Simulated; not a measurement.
# Sb2Eu2Ag2, PBE: a self-consistent calculation at fixed positions

Program: an electronic-structure code (development build), plane waves with its own PAW datasets. The cell is strained, with displaced atoms. It was generated, and needn't be a real material.

## Input

Lengths are in Å, energies in eV and positions fractional. Keys for the starting density, mixing and convergence are left out.

```yaml
crystal:
  lattice:
    - [2.456232, 4.195223, -0.06382]
    - [-2.407535, 4.167108, -0.041913]
    - [-0.03816, -0.106338, 8.38929]
  atoms:
    - { symbol: Sb, position: [0.34894, 0.305428, 0.228115] }
    - { symbol: Sb, position: [0.642161, 0.650878, 0.714919] }
    - { symbol: Eu, position: [0.948783, 0.053919, 0.980103] }
    - { symbol: Eu, position: [0.995311, 0.998868, 0.496044] }
    - { symbol: Ag, position: [0.41276, 0.269011, 0.794183] }
    - { symbol: Ag, position: [0.719399, 0.677382, 0.233022] }
kpoints:
  mp_grid: { grid: [4, 4, 2], shift: [0.0, 0.5, 0.0] }
magnetization:
  spin_polarized: false
scf:
  occupations: { method: fermi_dirac }
  lower_state_search: "off"
hamiltonian:
  pseudopotentials: { kind: paw }
  xc: pbe
basis:
  ecutwfc: 420
```

## Result

- Free energy: -45672.9352 eV per cell, -7612.1559 eV per atom (its zero depends on the PAW datasets)
- Energy extrapolated to zero smearing: -45672.0141 eV per cell
- Valence electrons: 102
- k-points at the start of the run: 16
- Spin: not polarised

Electrons near each atom are the smooth valence density's integral over a sphere (radii in Å: Sb 1.40, Eu 1.40, Ag 1.40). The spheres may overlap, only waves up to 11 Å⁻¹ are summed, and the values aren't ionic charges.

| Atom | Electrons |
|---|---|
| Sb 1 | 13.17 |
| Sb 2 | 13.20 |
| Eu 3 | 14.74 |
| Eu 4 | 14.68 |
| Ag 5 | 18.16 |
| Ag 6 | 18.11 |

Long-wave Fourier components of the smooth valence density, as its integral over the cell times exp(-iG·r), in electrons:

| h k l | d, Å | Re | Im |
|---|---|---|---|
| 0 0 1 | 8.387 | 5.59 | 0.76 |
| 1 0 0 | 4.225 | -5.71 | 10.9 |
| 0 0 2 | 4.194 | -24.6 | 0.64 |
| 0 1 0 | 4.183 | 4.82 | -6.88 |
| 1 1 0 | 4.180 | -3.38 | 3.32 |
| 1 0 -1 | 3.804 | -8.25 | 8.22 |
| 1 1 -1 | 3.779 | -0.33 | -4.51 |
| 0 1 -1 | 3.751 | -10.1 | -13.0 |
| 1 0 1 | 3.743 | 0.76 | -8.66 |
| 0 1 1 | 3.736 | 8.12 | -6.33 |
| 1 1 1 | 3.704 | -6.00 | 15.4 |
| 1 0 -2 | 3.007 | 33.7 | -3.97 |
| 1 1 -2 | 2.998 | 49.5 | -6.02 |
| 0 1 -2 | 2.969 | 21.9 | -8.04 |

This state isn't known to be the ground state.
